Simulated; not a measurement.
# Ni5Th, PBE: a self-consistent calculation at fixed positions

Program: an electronic-structure code (development build), plane waves with its own PAW datasets. The cell is strained, with displaced atoms. It was generated, and needn't be a real material.

## Input

Lengths are in Å, energies in eV and positions fractional. Keys for the starting density, mixing and convergence are left out.

```yaml
crystal:
  lattice:
    - [4.999954, 0.000786, 0.021769]
    - [-2.499296, 4.271738, -0.026834]
    - [0.017662, -0.014942, 4.059994]
  atoms:
    - { symbol: Ni, position: [0.286967, 0.654168, 0.029664] }
    - { symbol: Ni, position: [0.645545, 0.325719, 0.99267] }
    - { symbol: Ni, position: [0.481494, 0.967288, 0.526966] }
    - { symbol: Ni, position: [0.485911, 0.495313, 0.491172] }
    - { symbol: Ni, position: [0.947229, 0.455154, 0.490909] }
    - { symbol: Th, position: [0.001569, 0.991275, 0.005598] }
kpoints:
  mp_grid: { grid: [4, 4, 5], shift: [0.0, 0.0, 0.5] }
magnetization:
  spin_polarized: false
scf:
  occupations: { method: fermi_dirac }
  lower_state_search: "off"
hamiltonian:
  pseudopotentials: { kind: paw }
  xc: pbe
basis:
  ecutwfc: 420
```

## Result

- Free energy: -42434.4940 eV per cell, -7072.4157 eV per atom (its zero depends on the PAW datasets)
- Energy extrapolated to zero smearing: -42434.3738 eV per cell
- Valence electrons: 102
- k-points at the start of the run: 42
- Spin: not polarised

Electrons near each atom are the smooth valence density's integral over a sphere (radii in Å: Ni 1.38, Th 1.40). The spheres may overlap, only waves up to 11 Å⁻¹ are summed, and the values aren't ionic charges.

| Atom | Electrons |
|---|---|
| Ni 1 | 17.90 |
| Ni 2 | 17.92 |
| Ni 3 | 17.88 |
| Ni 4 | 17.85 |
| Ni 5 | 17.88 |
| Th 6 | 8.63 |

Long-wave Fourier components of the smooth valence density, as the integral over the cell of the density times exp(-iG·r), in electrons:

| h k l | d, Å | Re | Im |
|---|---|---|---|
| 1 0 0 | 4.316 | -22.7 | -1.02 |
| 1 -1 0 | 4.315 | -26.0 | -1.48 |
| 0 1 0 | 4.272 | -24.6 | -2.26 |
| 0 0 1 | 4.060 | -9.03 | -1.50 |
| 1 -1 1 | 2.973 | 4.58 | -4.94 |
| 1 0 1 | 2.963 | 3.87 | -6.13 |
| 0 1 -1 | 2.954 | 1.47 | -4.16 |
| 1 0 -1 | 2.952 | 8.82 | -1.74 |
| 1 -1 -1 | 2.940 | 0.05 | -2.99 |
| 0 1 1 | 2.932 | 5.26 | 5.30 |
| 2 -1 0 | 2.500 | 13.8 | 2.37 |
| 1 1 0 | 2.475 | 16.3 | -2.75 |
| 1 -2 0 | 2.474 | 14.5 | 2.21 |
| 2 0 0 | 2.158 | 19.1 | 5.55 |

This state isn't known to be the ground state. Spin polarisation was switched off, and a magnetic state may lie much lower.
